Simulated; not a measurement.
# Se8Ce4Ge2, a composed functional: a self-consistent calculation at fixed positions

Program: an electronic-structure code (development build), plane waves with its own PAW datasets. The cell is a known structure type with other elements put in, then strained and with its atoms displaced. It was generated, and needn't be a real material.

## Input

Lengths are in Å, energies in eV and positions fractional. Keys for the starting density, mixing and convergence are left out.

```yaml
crystal:
  lattice:
    - [-10.334049, 0.011092, -0.118871]
    - [0.048517, -5.258218, 3.733416]
    - [0.037145, 5.162729, 3.597573]
  atoms:
    - { symbol: Se, position: [0.422628, 0.106054, 0.602603] }
    - { symbol: Se, position: [0.563035, 0.604337, 0.147963] }
    - { symbol: Se, position: [0.066084, 0.126912, 0.554248] }
    - { symbol: Se, position: [0.948283, 0.551684, 0.124259] }
    - { symbol: Ce, position: [0.758165, 0.362218, 0.768034] }
    - { symbol: Ce, position: [0.249519, 0.752766, 0.344291] }
    - { symbol: Se, position: [0.74326, 0.841882, 0.703178] }
    - { symbol: Se, position: [0.274388, 0.740985, 0.885112] }
    - { symbol: Ge, position: [0.733949, 0.762052, 0.2885] }
    - { symbol: Ge, position: [0.242216, 0.302443, 0.798312] }
    - { symbol: Se, position: [0.740594, 0.087926, 0.245174] }
    - { symbol: Se, position: [0.231988, 0.240613, 0.086137] }
    - { symbol: Ce, position: [0.995128, 0.002468, 0.947621] }
    - { symbol: Ce, position: [0.498645, 0.040563, 0.991787] }
kpoints:
  mp_grid: { grid: [2, 3, 3], shift: [0.5, 0.0, 0.5] }
magnetization:
  spin_polarized: false
scf:
  occupations: { method: gaussian, width: 0.0114 }
  lower_state_search: standard
hamiltonian:
  pseudopotentials: { kind: paw }
  xc: { exchange: r2scan, correlation: pbe }
basis:
  ecutwfc: 500
```

## Result

- Free energy: -78794.3189 eV per cell, -5628.1656 eV per atom (its zero depends on the PAW datasets)
- Energy extrapolated to zero smearing: -78794.3177 eV per cell
- Valence electrons: 204
- k-points at the start of the run: 9
- Spin: not polarised

Electrons near each atom are the smooth valence density's integral over a sphere (radii in Å: Se 1.40, Ce 1.40, Ge 1.40). The spheres may overlap, only waves up to 11 Å⁻¹ are summed, and the values aren't ionic charges.

| Atom | Electrons |
|---|---|
| Se 1 | 15.24 |
| Se 2 | 15.38 |
| Se 3 | 15.15 |
| Se 4 | 15.04 |
| Ce 5 | 9.23 |
| Ce 6 | 9.23 |
| Se 7 | 15.15 |
| Se 8 | 15.15 |
| Ge 9 | 13.53 |
| Ge 10 | 13.61 |
| Se 11 | 15.31 |
| Se 12 | 15.64 |
| Ce 13 | 9.25 |
| Ce 14 | 9.31 |

Long-wave Fourier components of the smooth valence density, as its integral over the cell times exp(-iG·r), in electrons:

| h k l | d, Å | Re | Im |
|---|---|---|---|
| 1 0 0 | 10.332 | -1.40 | -2.14 |
| 0 1 0 | 6.068 | 25.7 | -0.95 |
| 0 0 1 | 5.921 | 27.5 | -1.95 |
| 1 -1 0 | 5.279 | 21.5 | 10.4 |
| 0 1 -1 | 5.209 | -41.3 | -9.94 |
| 1 1 0 | 5.187 | -30.1 | -7.67 |
| 1 0 -1 | 5.177 | -24.2 | -9.85 |
| 2 0 0 | 5.166 | -40.0 | -4.05 |
| 1 0 1 | 5.099 | 23.2 | -9.44 |
| 1 -1 1 | 4.655 | 1.68 | 3.16 |
| 1 1 -1 | 4.648 | -1.36 | 2.97 |
| 2 -1 0 | 3.973 | -0.93 | 9.01 |
| 2 0 -1 | 3.927 | 8.59 | 8.74 |
| 2 1 0 | 3.895 | -5.16 | -9.63 |

This state isn't known to be the ground state.
